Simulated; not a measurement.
# Pd2Si2La, PBE: a self-consistent calculation at fixed positions

Program: an electronic-structure code (development build), plane waves with its own PAW datasets. The cell is a slab in vacuum. It was generated, and needn't be a real material.

## Input

Lengths are in Å, energies in eV and positions fractional. Keys for the starting density, mixing and convergence are left out.

```yaml
crystal:
  lattice:
    - [4.261409, 0.0, 0.0]
    - [-2.023471, 5.245138, 0.0]
    - [0.0, 0.0, 19.94872438]
  atoms:
    - { symbol: Pd, position: [0.936885, 0.762301, 0.57390759] }
    - { symbol: Pd, position: [0.328783, 0.62048, 0.47776209] }
    - { symbol: Si, position: [0.535031, 0.973744, 0.54977615] }
    - { symbol: Si, position: [0.721366, 0.412081, 0.50461465] }
    - { symbol: La, position: [0.037416, 0.032607, 0.42609241] }
kpoints:
  mp_grid: { grid: [5, 4, 1], shift: [0.5, 0.0, 0.0] }
magnetization:
  spin_polarized: false
scf:
  occupations: { method: fermi_dirac }
  lower_state_search: "off"
hamiltonian:
  pseudopotentials: { kind: paw }
  xc: pbe
efield:
  axis: 3
  dipole_correction: true
  amplitude: -0.284
basis:
  ecutwfc: 420
```

## Result

- Free energy: -21467.9712 eV per cell, -4293.5942 eV per atom (its zero depends on the PAW datasets)
- Energy extrapolated to zero smearing: -21467.9102 eV per cell
- Valence electrons: 55
- k-points at the start of the run: 11
- Spin: not polarised

Electrons near each atom are the smooth valence density's integral over a sphere (radii in Å: Pd 1.40, Si 1.40, La 1.40). The spheres may overlap, only waves up to 11 Å⁻¹ are summed, and the values aren't ionic charges.

| Atom | Electrons |
|---|---|
| Pd 1 | 17.36 |
| Pd 2 | 17.46 |
| Si 3 | 3.44 |
| Si 4 | 3.49 |
| La 5 | 8.15 |

Long-wave Fourier components of the smooth valence density, as the integral over the cell of the density times exp(-iG·r), in electrons:

| h k l | d, Å | Re | Im |
|---|---|---|---|
| 0 0 1 | 19.949 | -50.8 | 2.14 |
| 0 0 2 | 9.974 | 39.4 | -3.56 |
| 0 0 3 | 6.650 | -24.5 | 3.61 |
| 0 1 0 | 5.245 | -2.55 | 23.6 |
| 0 1 1 | 5.073 | -2.55 | -22.0 |
| 0 1 -1 | 5.073 | 9.44 | -21.5 |
| 0 0 4 | 4.987 | 10.0 | -1.99 |
| 0 1 2 | 4.642 | 4.39 | 16.9 |
| 0 1 -2 | 4.642 | -15.9 | 16.9 |
| 0 1 3 | 4.118 | -2.75 | -9.33 |
| 0 1 -3 | 4.118 | 19.7 | -11.2 |
| 0 0 5 | 3.990 | 0.96 | -1.12 |
| 1 0 0 | 3.976 | 9.53 | -6.00 |
| 1 -1 0 | 3.920 | 5.95 | -0.03 |

This state isn't known to be the ground state.
